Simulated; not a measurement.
# Eu2Ge2S8Li4, r2SCAN: a self-consistent calculation at fixed positions

Program: an electronic-structure code (development build), plane waves with its own PAW datasets. The cell is a slab in vacuum. It was generated, and needn't be a real material.

## Input

Lengths are in Å, energies in eV and positions fractional. Keys for the starting density, mixing and convergence are left out.

```yaml
crystal:
  lattice:
    - [9.467397, 0.0, 0.0]
    - [4.65758, 9.233725, 0.0]
    - [0.0, 0.0, 16.738126]
  atoms:
    - { symbol: Eu, position: [0.951001, 0.937816, 0.01393] }
    - { symbol: Eu, position: [0.643595, 0.56489, 0.141731] }
    - { symbol: Ge, position: [0.46039, 0.924121, 0.013919] }
    - { symbol: Ge, position: [0.156544, 0.532529, 0.145297] }
    - { symbol: S, position: [0.234149, 0.352437, 0.093139] }
    - { symbol: S, position: [0.932588, 0.952694, 0.216737] }
    - { symbol: S, position: [0.865789, 0.67443, 0.121075] }
    - { symbol: S, position: [0.573499, 0.313662, 0.225072] }
    - { symbol: S, position: [0.761667, 0.282226, 0.028263] }
    - { symbol: S, position: [0.431023, 0.934255, 0.152256] }
    - { symbol: S, position: [0.250985, 0.692091, 0.10326] }
    - { symbol: S, position: [0.937353, 0.309011, 0.224596] }
    - { symbol: Li, position: [0.060878, 0.244783, 0.076841] }
    - { symbol: Li, position: [0.703014, 0.870685, 0.206302] }
    - { symbol: Li, position: [0.539566, 0.250841, 0.077802] }
    - { symbol: Li, position: [0.247251, 0.853342, 0.18873] }
kpoints:
  mp_grid: { grid: [2, 2, 1], shift: [0.0, 0.5, 0.0] }
magnetization:
  spin_polarized: false
scf:
  occupations: { method: fermi_dirac }
  lower_state_search: standard
hamiltonian:
  pseudopotentials: { kind: paw }
  xc: r2scan
basis:
  ecutwfc: 500
```

## Result

- Free energy: -34222.4339 eV per cell, -2138.9021 eV per atom (its zero depends on the PAW datasets)
- Energy extrapolated to zero smearing: -34222.1031 eV per cell
- Valence electrons: 122
- k-points at the start of the run: 2
- Spin: not polarised

Electrons near each atom are the smooth valence density's integral over a sphere (radii in Å: Eu 1.40, Ge 1.40, S 1.32, Li 1.40). The spheres may overlap, only waves up to 11 Å⁻¹ are summed, and the values aren't ionic charges.

| Atom | Electrons |
|---|---|
| Eu 1 | 14.57 |
| Eu 2 | 14.52 |
| Ge 3 | 12.52 |
| Ge 4 | 13.34 |
| S 5 | 5.70 |
| S 6 | 4.99 |
| S 7 | 5.24 |
| S 8 | 4.93 |
| S 9 | 5.15 |
| S 10 | 5.27 |
| S 11 | 5.30 |
| S 12 | 4.92 |
| Li 13 | 2.48 |
| Li 14 | 2.57 |
| Li 15 | 2.55 |
| Li 16 | 2.87 |

Long-wave Fourier components of the smooth valence density, as the integral over the cell of the density times exp(-iG·r), in electrons:

| h k l | d, Å | Re | Im |
|---|---|---|---|
| 0 0 1 | 16.738 | 81.8 | -68.9 |
| 0 1 0 | 9.234 | -0.55 | 12.8 |
| 1 0 0 | 8.453 | 3.64 | 5.47 |
| 1 1 0 | 8.396 | 5.98 | 0.42 |
| 0 0 2 | 8.369 | 12.0 | -68.9 |
| 0 1 1 | 8.085 | 11.4 | 27.4 |
| 0 1 -1 | 8.085 | 0.65 | -2.63 |
| 1 0 1 | 7.545 | 4.36 | -0.94 |
| 1 0 -1 | 7.545 | -1.46 | 3.07 |
| 1 1 1 | 7.505 | 2.23 | -1.85 |
| 1 1 -1 | 7.505 | 2.21 | 2.55 |
| 0 1 2 | 6.201 | 33.5 | 25.8 |
| 0 1 -2 | 6.201 | 10.2 | -14.4 |
| 1 0 2 | 5.947 | -3.70 | -1.98 |

This state isn't known to be the ground state. Spin polarisation was switched off, and a magnetic state may lie much lower.
